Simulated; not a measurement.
# Ir2BaIn8, a composed functional: a self-consistent calculation at fixed positions

Program: an electronic-structure code (development build), plane waves with its own PAW datasets. The cell is a crystal's, with a point defect. It was generated, and needn't be a real material.

## Input

Lengths are in Å, energies in eV and positions fractional. Keys for the starting density, mixing and convergence are left out.

```yaml
crystal:
  lattice:
    - [4.490595, 7.735457, 0.008476]
    - [-4.472001, 7.724721, 0.016572]
    - [-0.003904, 0.006973, 4.285102]
  atoms:
    - { symbol: Ir, position: [0.663655, 0.668854, 0.993065] }
    - { symbol: Ir, position: [0.328788, 0.333433, 0.957596] }
    - { symbol: Ba, position: [0.988862, 0.995606, 0.984103] }
    - { symbol: In, position: [0.413621, 0.797089, 0.460306] }
    - { symbol: In, position: [0.206177, 0.215747, 0.499902] }
    - { symbol: In, position: [0.579709, 0.200464, 0.506492] }
    - { symbol: In, position: [0.794392, 0.786922, 0.491818] }
    - { symbol: In, position: [0.197427, 0.583746, 0.483036] }
    - { symbol: In, position: [0.994654, 0.51416, 0.011237] }
    - { symbol: In, position: [0.498918, 0.50107, 0.996348] }
    - { symbol: In, position: [0.509649, 0.997611, 0.971089] }
kpoints:
  mp_grid: { grid: [3, 3, 4], shift: [0.5, 0.0, 0.5] }
magnetization:
  spin_polarized: false
scf:
  occupations: { method: gaussian, width: 0.0196 }
  lower_state_search: "off"
hamiltonian:
  pseudopotentials: { kind: paw }
  xc:
    exchange: { pbe: { weight: 1.0, kappa: 0.866, mu: 0.1139 } }
    correlation: pbesol
basis:
  ecutwfc: 420
```

## Result

- Free energy: -73560.4288 eV per cell, -6687.3117 eV per atom (its zero depends on the PAW datasets)
- Energy extrapolated to zero smearing: -73560.4276 eV per cell
- Valence electrons: 148
- k-points at the start of the run: 18
- Spin: not polarised

Electrons near each atom are the smooth valence density's integral over a sphere (radii in Å: Ir 1.40, Ba 1.40, In 1.40). The spheres may overlap, only waves up to 11 Å⁻¹ are summed, and the values aren't ionic charges.

| Atom | Electrons |
|---|---|
| Ir 1 | 16.01 |
| Ir 2 | 16.10 |
| Ba 3 | 7.31 |
| In 4 | 11.43 |
| In 5 | 11.47 |
| In 6 | 11.49 |
| In 7 | 11.48 |
| In 8 | 11.50 |
| In 9 | 11.63 |
| In 10 | 11.57 |
| In 11 | 11.67 |

Long-wave Fourier components of the smooth valence density, as its integral over the cell times exp(-iG·r), in electrons:

| h k l | d, Å | Re | Im |
|---|---|---|---|
| 1 0 0 | 7.762 | -29.3 | -10.3 |
| 0 1 0 | 7.746 | -17.0 | 7.57 |
| 1 1 0 | 7.730 | -32.9 | 13.6 |
| 1 -1 0 | 4.481 | 20.3 | 7.04 |
| 2 1 0 | 4.472 | 4.97 | 1.98 |
| 1 2 0 | 4.463 | 22.3 | -6.41 |
| 0 0 1 | 4.285 | 11.7 | 2.28 |
| 2 0 0 | 3.881 | 5.92 | -5.48 |
| 0 2 0 | 3.873 | -7.35 | -8.83 |
| 2 2 0 | 3.865 | 4.96 | 1.12 |
| 0 1 1 | 3.755 | -11.9 | -1.83 |
| 1 1 1 | 3.753 | -9.76 | -10.9 |
| 1 0 1 | 3.752 | -7.98 | 7.11 |
| 1 0 -1 | 3.751 | -8.91 | 12.4 |

This state isn't known to be the ground state.
